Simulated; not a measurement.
# EuSi2Al2Be, PBE: a self-consistent calculation at fixed positions

Program: an electronic-structure code (development build), plane waves with its own PAW datasets. The cell is a crystal's, with a point defect. It was generated, and needn't be a real material.

## Input

Lengths are in Å, energies in eV and positions fractional. Keys for the starting density, mixing and convergence are left out.

```yaml
crystal:
  lattice:
    - [2.10539, 3.681849, 0.015144]
    - [-2.152149, 3.708845, -0.025747]
    - [0.070994, -0.010628, 7.427747]
  atoms:
    - { symbol: Eu, position: [0.984534, 0.009511, 0.015338] }
    - { symbol: Si, position: [0.33915, 0.336139, 0.260962] }
    - { symbol: Si, position: [0.661824, 0.676058, 0.739195] }
    - { symbol: Al, position: [0.321082, 0.350395, 0.639806] }
    - { symbol: Al, position: [0.653396, 0.669621, 0.374132] }
    - { symbol: Be, position: [0.92878, 0.894384, 0.583987] }
kpoints:
  mp_grid: { grid: [5, 5, 3], shift: [0.5, 0.0, 0.0] }
magnetization:
  spin_polarized: false
scf:
  occupations: { method: fermi_dirac }
  lower_state_search: "off"
hamiltonian:
  pseudopotentials: { kind: paw }
  xc: pbe
basis:
  ecutwfc: 420
```

## Result

- Free energy: -11199.0861 eV per cell, -1866.5143 eV per atom (its zero depends on the PAW datasets)
- Energy extrapolated to zero smearing: -11198.6453 eV per cell
- Valence electrons: 33
- k-points at the start of the run: 38
- Spin: not polarised

Electrons near each atom are the smooth valence density's integral over a sphere (radii in Å: Eu 1.40, Si 1.40, Al 1.40, Be 1.31). The spheres may overlap, only waves up to 11 Å⁻¹ are summed, and the values aren't ionic charges.

| Atom | Electrons |
|---|---|
| Eu 1 | 14.72 |
| Si 2 | 3.29 |
| Si 3 | 3.43 |
| Al 4 | 2.29 |
| Al 5 | 2.07 |
| Be 6 | 2.07 |

Long-wave Fourier components of the smooth valence density, as its integral over the cell times exp(-iG·r), in electrons:

| h k l | d, Å | Re | Im |
|---|---|---|---|
| 0 0 1 | 7.427 | 10.1 | -0.48 |
| 0 0 2 | 3.713 | 7.85 | -3.02 |
| 0 1 0 | 3.709 | 9.24 | 0.04 |
| 1 1 0 | 3.695 | 9.04 | 1.37 |
| 1 0 0 | 3.669 | 9.22 | 1.42 |
| 0 1 -1 | 3.342 | 12.5 | -0.44 |
| 1 1 -1 | 3.312 | 9.49 | 0.79 |
| 1 0 1 | 3.309 | 8.80 | 0.14 |
| 1 1 1 | 3.305 | 11.8 | -1.16 |
| 0 1 1 | 3.295 | 8.57 | -1.81 |
| 1 0 -1 | 3.270 | 11.7 | 1.30 |
| 0 1 -2 | 2.648 | 9.15 | 1.44 |
| 1 0 2 | 2.630 | 9.24 | -1.02 |
| 1 1 -2 | 2.623 | 8.30 | 2.10 |

This state isn't known to be the ground state.
